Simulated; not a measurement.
# Al4Er2, a composed functional: a self-consistent calculation at fixed positions

Program: an electronic-structure code (development build), plane waves with its own PAW datasets. The cell is a known structure type with other elements put in, at an estimated volume. It was generated, and needn't be a real material.

## Input

Lengths are in Å, energies in eV and positions fractional. Keys for the starting density, mixing and convergence are left out.

```yaml
crystal:
  lattice:
    - [0.0, 3.89845397, 3.89845397]
    - [3.89845397, 0.0, 3.89845397]
    - [3.89845397, 3.89845397, 0.0]
  atoms:
    - { symbol: Al, position: [0.625, 0.625, 0.625] }
    - { symbol: Al, position: [0.125, 0.625, 0.625] }
    - { symbol: Al, position: [0.625, 0.625, 0.125] }
    - { symbol: Al, position: [0.625, 0.125, 0.625] }
    - { symbol: Er, position: [0.0, 0.0, 0.0] }
    - { symbol: Er, position: [0.25, 0.25, 0.25] }
kpoints:
  mp_grid: { grid: [4, 4, 4], shift: [0.0, 0.0, 0.0] }
magnetization:
  spin_polarized: false
scf:
  occupations: { method: fermi_dirac }
  lower_state_search: "off"
hamiltonian:
  pseudopotentials: { kind: paw }
  xc: { exchange: rpw86, correlation: pbe }
basis:
  ecutwfc: 420
```

## Result

- Free energy: -26502.7502 eV per cell, -4417.1250 eV per atom (its zero depends on the PAW datasets)
- Energy extrapolated to zero smearing: -26502.2031 eV per cell
- Valence electrons: 56
- k-points at the start of the run: 8
- Spin: not polarised

Electrons near each atom are the smooth valence density's integral over a sphere (radii in Å: Al 1.40, Er 1.40). The spheres may overlap, only waves up to 11 Å⁻¹ are summed, and the values aren't ionic charges.

| Atom | Electrons |
|---|---|
| Al 1 | 2.19 |
| Al 2 | 2.19 |
| Al 3 | 2.19 |
| Al 4 | 2.19 |
| Er 5 | 20.06 |
| Er 6 | 20.06 |

Long-wave Fourier components of the smooth valence density, as its integral over the cell times exp(-iG·r), in electrons:

| h k l | d, Å | Re | Im |
|---|---|---|---|
| 1 1 1 | 4.502 | 15.7 | 15.7 |
| 0 0 1 | 4.502 | 15.7 | -15.7 |
| 0 1 0 | 4.502 | 15.7 | -15.7 |
| 1 0 0 | 4.502 | 15.7 | -15.7 |
| 0 1 -1 | 2.757 | 27.3 | 0.00 |
| 1 0 -1 | 2.757 | 27.3 | 0.00 |
| 1 1 2 | 2.757 | 27.3 | 0.00 |
| 1 2 1 | 2.757 | 27.3 | 0.00 |
| 1 -1 0 | 2.757 | 27.3 | 0.00 |
| 2 1 1 | 2.757 | 27.3 | 0.00 |
| 0 2 1 | 2.351 | 12.1 | 12.1 |
| 1 2 2 | 2.351 | 12.1 | -12.1 |
| 2 0 1 | 2.351 | 12.1 | 12.1 |
| 2 1 2 | 2.351 | 12.1 | -12.1 |

This state isn't known to be the ground state.
